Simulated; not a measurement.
# Eu2TiH6, PBE: a self-consistent calculation at fixed positions

Program: an electronic-structure code (development build), plane waves with its own PAW datasets. The cell is a known structure type with other elements put in, at an estimated volume. It was generated, and needn't be a real material.

## Input

Lengths are in Å, energies in eV and positions fractional. Keys for the starting density, mixing and convergence are left out.

```yaml
crystal:
  lattice:
    - [5.45346367, 0.0, 0.0]
    - [-2.72673233, 4.72284151, 0.0]
    - [0.0, 0.0, 4.06108965]
  atoms:
    - { symbol: Eu, position: [0.3333, 0.6667, 0.2641] }
    - { symbol: Eu, position: [0.6667, 0.3333, 0.7359] }
    - { symbol: Ti, position: [0.0, 0.0, 0.0] }
    - { symbol: H, position: [0.8221, 0.1779, 0.243] }
    - { symbol: H, position: [0.8221, 0.6442, 0.243] }
    - { symbol: H, position: [0.3558, 0.1779, 0.243] }
    - { symbol: H, position: [0.1779, 0.8221, 0.757] }
    - { symbol: H, position: [0.6442, 0.8221, 0.757] }
    - { symbol: H, position: [0.1779, 0.3558, 0.757] }
kpoints:
  mp_grid: { grid: [4, 4, 5], shift: [0.0, 0.0, 0.0] }
magnetization:
  spin_polarized: true
scf:
  occupations: { method: gaussian, width: 0.2217 }
hamiltonian:
  pseudopotentials: { kind: paw }
  xc: pbe
total_charge: -1
basis:
  ecutwfc: 420
```

## Result

- Free energy: -20121.1791 eV per cell, -2235.6866 eV per atom (its zero depends on the PAW datasets)
- Energy extrapolated to zero smearing: -20121.1466 eV per cell
- Valence electrons: 53
- k-points at the start of the run: 27
- Spin: collinear
- Total spin moment of the cell: about 15.8 μB

Electrons near each atom are the smooth valence density's integral over a sphere (radii in Å: Eu 1.40, Ti 1.40, H 0.66). The spheres may overlap, only waves up to 11 Å⁻¹ are summed, and the values aren't ionic charges. The spin moments are the program's own, from other spheres that don't overlap.

| Atom | Electrons | Spin moment, μB |
|---|---|---|
| Eu 1 | 14.93 | 6.67 |
| Eu 2 | 14.93 | 6.67 |
| Ti 3 | 11.08 | 0.82 |
| H 4 | 0.67 | -0.01 |
| H 5 | 0.67 | -0.01 |
| H 6 | 0.67 | -0.01 |
| H 7 | 0.67 | -0.01 |
| H 8 | 0.67 | -0.01 |
| H 9 | 0.67 | -0.01 |

Long-wave Fourier components of the smooth valence density, as its integral over the cell times exp(-iG·r), in electrons:

| h k l | d, Å | Re | Im |
|---|---|---|---|
| 0 1 0 | 4.723 | -3.00 | 0.00 |
| 1 0 0 | 4.723 | -3.00 | 0.00 |
| 1 -1 0 | 4.723 | -3.01 | 0.00 |
| 0 0 1 | 4.061 | 7.11 | 0.00 |
| 0 1 1 | 3.079 | 24.1 | 0.00 |
| 0 1 -1 | 3.079 | -7.33 | 0.00 |
| 1 0 1 | 3.079 | -7.33 | 0.00 |
| 1 0 -1 | 3.079 | 24.1 | 0.00 |
| 1 -1 1 | 3.079 | 24.1 | 0.00 |
| 1 -1 -1 | 3.079 | -7.32 | 0.00 |
| 1 1 0 | 2.727 | 23.3 | 0.00 |
| 1 -2 0 | 2.727 | 23.3 | 0.00 |
| 2 -1 0 | 2.727 | 23.3 | 0.00 |
| 0 2 0 | 2.361 | -3.57 | 0.00 |

This state isn't known to be the ground state.
